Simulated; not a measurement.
# LuO7Ba2, LDA: a self-consistent calculation at fixed positions

Program: an electronic-structure code (development build), plane waves with its own PAW datasets. The system is an isolated atom, molecule or cluster in a periodic box.

## Input

Lengths are in Å, energies in eV and positions fractional. Keys for the starting density, mixing and convergence are left out.

```yaml
crystal:
  lattice:
    - [10.482754, 0.0, 0.0]
    - [0.0, 13.446872, 0.0]
    - [0.0, 0.0, 11.271196]
  atoms:
    - { symbol: Lu, position: [0.496271636, 0.501220414, 0.510813798] }
    - { symbol: O, position: [0.347536605, 0.364029886, 0.526380228] }
    - { symbol: O, position: [0.655646834, 0.451091646, 0.361143007] }
    - { symbol: O, position: [0.606698317, 0.346597039, 0.561429488] }
    - { symbol: O, position: [0.396723978, 0.652220877, 0.451599171] }
    - { symbol: O, position: [0.344353166, 0.547244578, 0.656157532] }
    - { symbol: O, position: [0.654781095, 0.631593486, 0.492533747] }
    - { symbol: Ba, position: [0.500369629, 0.268446785, 0.337840225] }
    - { symbol: O, position: [0.393872138, 0.473404608, 0.320264995] }
    - { symbol: Ba, position: [0.498874211, 0.731553215, 0.679735005] }
kpoints:
  mp_grid: { grid: [1, 1, 1], shift: [0.0, 0.0, 0.0] }
magnetization:
  spin_polarized: false
scf:
  occupations: { method: gaussian, width: 0.0342 }
  lower_state_search: "off"
hamiltonian:
  pseudopotentials: { kind: paw }
  xc: lda
basis:
  ecutwfc: 420
```

## Result

- Free energy: -29918.2547 eV per cell, -2991.8255 eV per atom (its zero depends on the PAW datasets)
- Energy extrapolated to zero smearing: -29918.2376 eV per cell
- Valence electrons: 87
- k-points at the start of the run: 1
- Spin: not polarised

Electrons near each atom are the smooth valence density's integral over a sphere (radii in Å: Lu 1.40, O 0.95, Ba 1.40). The spheres may overlap, only waves up to 11 Å⁻¹ are summed, and the values aren't ionic charges.

| Atom | Electrons |
|---|---|
| Lu 1 | 22.77 |
| O 2 | 5.24 |
| O 3 | 5.23 |
| O 4 | 5.26 |
| O 5 | 5.24 |
| O 6 | 5.29 |
| O 7 | 5.27 |
| Ba 8 | 7.27 |
| O 9 | 5.24 |
| Ba 10 | 7.27 |

Long-wave Fourier components of the smooth valence density, as its integral over the cell times exp(-iG·r), in electrons:

| h k l | d, Å | Re | Im |
|---|---|---|---|
| 0 1 0 | 13.447 | -59.6 | -1.05 |
| 0 0 1 | 11.271 | -65.7 | -1.89 |
| 1 0 0 | 10.483 | -68.4 | -4.26 |
| 0 1 1 | 8.638 | 34.9 | 3.75 |
| 0 1 -1 | 8.638 | 61.2 | -1.52 |
| 1 1 0 | 8.267 | 47.2 | 4.85 |
| 1 -1 0 | 8.267 | 45.0 | 3.40 |
| 1 0 1 | 7.676 | 55.1 | 2.83 |
| 1 0 -1 | 7.676 | 48.5 | 0.20 |
| 0 2 0 | 6.723 | 17.9 | 1.60 |
| 1 1 1 | 6.666 | -29.9 | -3.73 |
| 1 1 -1 | 6.666 | -46.4 | -1.01 |
| 1 -1 1 | 6.666 | -53.8 | -2.99 |
| 1 -1 -1 | 6.666 | -22.9 | 1.81 |

This state isn't known to be the ground state.
